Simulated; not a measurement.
# Co3LaB2, PBE: a self-consistent calculation at fixed positions

Program: an electronic-structure code (development build), plane waves with its own PAW datasets. The cell is a known structure type with other elements put in, then strained and with its atoms displaced. It was generated, and needn't be a real material.

## Input

Lengths are in Å, energies in eV and positions fractional. Keys for the starting density, mixing and convergence are left out.

```yaml
crystal:
  lattice:
    - [5.245289, 0.011134, 0.025439]
    - [-2.613002, 4.637819, -0.00392]
    - [0.014573, 0.005821, 3.180555]
  atoms:
    - { symbol: Co, position: [0.488924, 0.988418, 0.529963] }
    - { symbol: Co, position: [0.50986, 0.522944, 0.460422] }
    - { symbol: Co, position: [0.014561, 0.484803, 0.510156] }
    - { symbol: La, position: [0.025547, 0.004, 0.001419] }
    - { symbol: B, position: [0.324597, 0.684589, 0.999855] }
    - { symbol: B, position: [0.673887, 0.344924, 0.029773] }
kpoints:
  mp_grid: { grid: [4, 4, 6], shift: [0.5, 0.5, 0.5] }
magnetization:
  spin_polarized: false
scf:
  occupations: { method: fermi_dirac }
  lower_state_search: "off"
hamiltonian:
  pseudopotentials: { kind: paw }
  xc: pbe
basis:
  ecutwfc: 420
```

## Result

- Free energy: -21941.7450 eV per cell, -3656.9575 eV per atom (its zero depends on the PAW datasets)
- Energy extrapolated to zero smearing: -21941.6652 eV per cell
- Valence electrons: 68
- k-points at the start of the run: 48
- Spin: not polarised

Electrons near each atom are the smooth valence density's integral over a sphere (radii in Å: Co 1.39, La 1.40, B 1.15). The spheres may overlap, only waves up to 11 Å⁻¹ are summed, and the values aren't ionic charges.

| Atom | Electrons |
|---|---|
| Co 1 | 16.96 |
| Co 2 | 16.90 |
| Co 3 | 16.97 |
| La 4 | 8.43 |
| B 5 | 2.85 |
| B 6 | 2.69 |

Long-wave Fourier components of the smooth valence density, as its integral over the cell times exp(-iG·r), in electrons:

| h k l | d, Å | Re | Im |
|---|---|---|---|
| 0 1 0 | 4.643 | -9.79 | 1.83 |
| 1 0 0 | 4.575 | -9.97 | -2.60 |
| 1 -1 0 | 4.559 | -10.2 | 2.84 |
| 0 0 1 | 3.180 | -30.9 | -0.28 |
| 1 1 0 | 2.671 | -6.74 | -4.94 |
| 1 -2 0 | 2.661 | -6.77 | -4.92 |
| 0 1 1 | 2.628 | 13.6 | 3.12 |
| 1 0 1 | 2.624 | 13.8 | 2.17 |
| 2 -1 0 | 2.623 | -6.35 | 3.11 |
| 0 1 -1 | 2.619 | 13.3 | -5.73 |
| 1 -1 1 | 2.616 | 13.4 | -9.40 |
| 1 -1 -1 | 2.601 | 13.5 | 2.13 |
| 1 0 -1 | 2.599 | 12.5 | -0.85 |
| 0 2 0 | 2.322 | 32.9 | 0.60 |

This state isn't known to be the ground state.
